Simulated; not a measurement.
# S8Tl4Au2P2, r2SCAN: a self-consistent calculation at fixed positions

Program: an electronic-structure code (development build), plane waves with its own PAW datasets. The cell is strained, with displaced atoms. It was generated, and needn't be a real material.

## Input

Lengths are in Å, energies in eV and positions fractional. Keys for the starting density, mixing and convergence are left out.

```yaml
crystal:
  lattice:
    - [6.396162, -0.070957, -0.017974]
    - [-0.073264, 6.786662, 0.15237]
    - [-0.635196, 0.216329, 9.474357]
  atoms:
    - { symbol: S, position: [0.873178, 0.504135, 0.233296] }
    - { symbol: S, position: [0.10903, 0.985791, 0.773496] }
    - { symbol: S, position: [0.105151, 0.508886, 0.776536] }
    - { symbol: S, position: [0.887258, 0.997767, 0.224854] }
    - { symbol: Tl, position: [0.423747, 0.244645, 0.14818] }
    - { symbol: Tl, position: [0.570065, 0.759417, 0.837982] }
    - { symbol: S, position: [0.29384, 0.257039, 0.508501] }
    - { symbol: S, position: [0.692545, 0.763836, 0.488594] }
    - { symbol: Au, position: [0.015642, 0.509011, 0.996684] }
    - { symbol: Au, position: [0.993696, 0.984967, 0.995501] }
    - { symbol: P, position: [0.275494, 0.259997, 0.727925] }
    - { symbol: P, position: [0.732635, 0.76163, 0.271777] }
    - { symbol: Tl, position: [0.7787, 0.243248, 0.54136] }
    - { symbol: Tl, position: [0.215088, 0.756721, 0.456566] }
    - { symbol: S, position: [0.570253, 0.260024, 0.853611] }
    - { symbol: S, position: [0.43264, 0.738678, 0.149431] }
kpoints:
  mp_grid: { grid: [3, 3, 2], shift: [0.5, 0.5, 0.5] }
magnetization:
  spin_polarized: true
scf:
  occupations: { method: fermi_dirac, width: 0.0295 }
hamiltonian:
  pseudopotentials: { kind: paw }
  xc: r2scan
basis:
  ecutwfc: 500
```

## Result

- Free energy: -80932.2992 eV per cell, -5058.2687 eV per atom (its zero depends on the PAW datasets)
- Energy extrapolated to zero smearing: -80932.2992 eV per cell
- Valence electrons: 148
- k-points at the start of the run: 9
- Spin: collinear, with every site's spin moment under 0.01 μB

Electrons near each atom are the smooth valence density's integral over a sphere (radii in Å: S 1.32, Tl 1.40, Au 1.40, P 1.39). The spheres may overlap, only waves up to 11 Å⁻¹ are summed, and the values aren't ionic charges.

| Atom | Electrons |
|---|---|
| S 1 | 5.47 |
| S 2 | 5.45 |
| S 3 | 5.56 |
| S 4 | 5.68 |
| Tl 5 | 11.12 |
| Tl 6 | 11.12 |
| S 7 | 5.34 |
| S 8 | 5.36 |
| Au 9 | 17.91 |
| Au 10 | 17.93 |
| P 11 | 5.11 |
| P 12 | 5.59 |
| Tl 13 | 11.14 |
| Tl 14 | 11.14 |
| S 15 | 5.29 |
| S 16 | 5.29 |

Long-wave Fourier components of the smooth valence density, as the integral over the cell of the density times exp(-iG·r), in electrons:

| h k l | d, Å | Re | Im |
|---|---|---|---|
| 0 0 1 | 9.466 | 23.8 | 1.10 |
| 0 1 0 | 6.780 | 1.47 | 3.56 |
| 1 0 0 | 6.380 | 20.1 | -0.70 |
| 0 1 1 | 5.632 | 2.26 | 1.76 |
| 1 0 -1 | 5.468 | 14.4 | -2.03 |
| 0 1 -1 | 5.400 | -3.65 | 1.85 |
| 1 0 1 | 5.129 | 20.5 | -0.96 |
| 0 0 2 | 4.733 | 24.2 | 1.73 |
| 1 -1 0 | 4.691 | -0.09 | -0.09 |
| 1 1 0 | 4.603 | 0.19 | 5.63 |
| 1 -1 -1 | 4.346 | 19.5 | -0.26 |
| 1 1 -1 | 4.172 | -18.3 | 4.14 |
| 1 1 1 | 4.108 | -4.59 | 4.60 |
| 1 -1 1 | 4.073 | 3.40 | -1.96 |

This state isn't known to be the ground state.
